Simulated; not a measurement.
# Pd4Sc4, PBE: a self-consistent calculation at fixed positions

Program: an electronic-structure code (development build), plane waves with its own PAW datasets. The cell is disordered. It was generated, and needn't be a real material.

## Input

Lengths are in Å, energies in eV and positions fractional. Keys for the starting density, mixing and convergence are left out.

```yaml
crystal:
  lattice:
    - [5.347609, -0.32427, 0.318743]
    - [0.339086, 5.153981, -0.292426]
    - [0.428849, -0.128403, 5.187462]
  atoms:
    - { symbol: Pd, position: [0.711395, 0.03398, 0.353695] }
    - { symbol: Pd, position: [0.658445, 0.688697, 0.026433] }
    - { symbol: Pd, position: [0.437794, 0.711613, 0.650481] }
    - { symbol: Pd, position: [0.42086, 0.385832, 0.296021] }
    - { symbol: Sc, position: [0.600238, 0.147898, 0.851678] }
    - { symbol: Sc, position: [0.00836, 0.347724, 0.080446] }
    - { symbol: Sc, position: [0.936123, 0.59596, 0.576648] }
    - { symbol: Sc, position: [0.133001, 0.093316, 0.590357] }
kpoints:
  mp_grid: { grid: [4, 4, 4], shift: [0.5, 0.5, 0.0] }
magnetization:
  spin_polarized: false
scf:
  occupations: { method: fermi_dirac }
  lower_state_search: "off"
hamiltonian:
  pseudopotentials: { kind: paw }
  xc: pbe
basis:
  ecutwfc: 420
```

## Result

- Free energy: -36434.9183 eV per cell, -4554.3648 eV per atom (its zero depends on the PAW datasets)
- Energy extrapolated to zero smearing: -36434.8110 eV per cell
- Valence electrons: 116
- k-points at the start of the run: 32
- Spin: not polarised

Electrons near each atom are the smooth valence density's integral over a sphere (radii in Å: Pd 1.40, Sc 1.40). The spheres may overlap, only waves up to 11 Å⁻¹ are summed, and the values aren't ionic charges.

| Atom | Electrons |
|---|---|
| Pd 1 | 17.66 |
| Pd 2 | 17.70 |
| Pd 3 | 17.63 |
| Pd 4 | 17.75 |
| Sc 5 | 9.89 |
| Sc 6 | 9.83 |
| Sc 7 | 9.79 |
| Sc 8 | 9.85 |

Long-wave Fourier components of the smooth valence density, as its integral over the cell times exp(-iG·r), in electrons:

| h k l | d, Å | Re | Im |
|---|---|---|---|
| 1 0 0 | 5.311 | -24.2 | 16.4 |
| 0 1 0 | 5.158 | -5.71 | 1.63 |
| 0 0 1 | 5.138 | -9.78 | -5.38 |
| 1 0 1 | 3.990 | 6.27 | 15.4 |
| 0 1 -1 | 3.788 | 8.15 | -3.83 |
| 1 1 0 | 3.724 | -6.29 | -0.11 |
| 1 -1 0 | 3.677 | 10.4 | 20.9 |
| 0 1 1 | 3.509 | -25.4 | 3.36 |
| 1 0 -1 | 3.454 | -9.50 | 9.46 |
| 1 -1 1 | 3.235 | 8.14 | -13.0 |
| 1 1 1 | 3.082 | 11.1 | -8.14 |
| 1 1 -1 | 2.953 | -31.0 | -12.8 |
| 1 -1 -1 | 2.794 | -0.64 | 10.3 |
| 2 0 0 | 2.656 | 10.2 | -5.56 |

This state isn't known to be the ground state.
